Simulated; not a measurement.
# Se2K2Cu2, a composed functional: a self-consistent calculation at fixed positions

Program: an electronic-structure code (development build), plane waves with its own PAW datasets. The cell is strained, with displaced atoms. It was generated, and needn't be a real material. It carries a charge of +1 e.

## Input

Lengths are in Å, energies in eV and positions fractional. Keys for the starting density, mixing and convergence are left out.

```yaml
crystal:
  lattice:
    - [4.066322, 0.012015, 0.033544]
    - [-2.022756, 3.58979, 0.051636]
    - [0.076558, 0.18028, 9.25557]
  atoms:
    - { symbol: Se, position: [0.316953, 0.649899, 0.268285] }
    - { symbol: Se, position: [0.66466, 0.277944, 0.745785] }
    - { symbol: K, position: [0.970235, 0.916303, 0.953284] }
    - { symbol: K, position: [0.012847, 0.037875, 0.482308] }
    - { symbol: Cu, position: [0.4018, 0.703647, 0.79312] }
    - { symbol: Cu, position: [0.650267, 0.287164, 0.261435] }
kpoints:
  mp_grid: { grid: [4, 4, 1], shift: [0, 0, 0] }
magnetization:
  spin_polarized: false
scf:
  occupations: { method: fermi_dirac }
hamiltonian:
  pseudopotentials: { kind: paw }
  xc:
    exchange: pbe
    correlation: pbe
    exx: { coeff: 0.24, omega: 0.111 }
total_charge: 1
basis:
  ecutwfc: 420
```

## Result

The hybrid ran on the mesh above. Its free energy and density were then corrected to a 5×5×2 mesh, by adding the change that a PBE run showed between the two meshes.

- Free energy: -27277.1864 eV per cell, -4546.1977 eV per atom (its zero depends on the PAW datasets)
- Valence electrons: 87
- k-points at the start of the run: 10
- Spin: not polarised

Electrons near each atom are the smooth valence density's integral over a sphere (radii in Å: Se 1.40, K 1.40, Cu 1.40). The spheres may overlap, only waves up to 11 Å⁻¹ are summed, and the values aren't ionic charges.

| Atom | Electrons |
|---|---|
| Se 1 | 15.08 |
| Se 2 | 15.25 |
| K 3 | 7.96 |
| K 4 | 7.87 |
| Cu 5 | 18.72 |
| Cu 6 | 18.52 |

Long-wave Fourier components of the smooth valence density, as the integral over the cell of the density times exp(-iG·r), in electrons:

| h k l | d, Å | Re | Im |
|---|---|---|---|
| 0 0 1 | 9.249 | 1.12 | 0.96 |
| 0 0 2 | 4.625 | -45.3 | 18.6 |
| 0 1 0 | 3.594 | -6.55 | -0.80 |
| 1 0 0 | 3.547 | -21.5 | 3.59 |
| 1 -1 0 | 3.531 | -19.1 | 4.51 |
| 0 1 1 | 3.394 | -9.78 | 13.2 |
| 1 0 1 | 3.349 | -2.46 | -4.21 |
| 0 1 -1 | 3.307 | 8.16 | 3.26 |
| 1 -1 -1 | 3.304 | 6.99 | -1.92 |
| 1 -1 1 | 3.293 | -7.27 | 4.13 |
| 1 0 -1 | 3.276 | -2.17 | 2.49 |
| 0 0 3 | 3.083 | -4.62 | 5.90 |
| 0 1 2 | 2.892 | 14.2 | 4.51 |
| 1 0 2 | 2.861 | 41.3 | -7.93 |

This state isn't known to be the ground state.
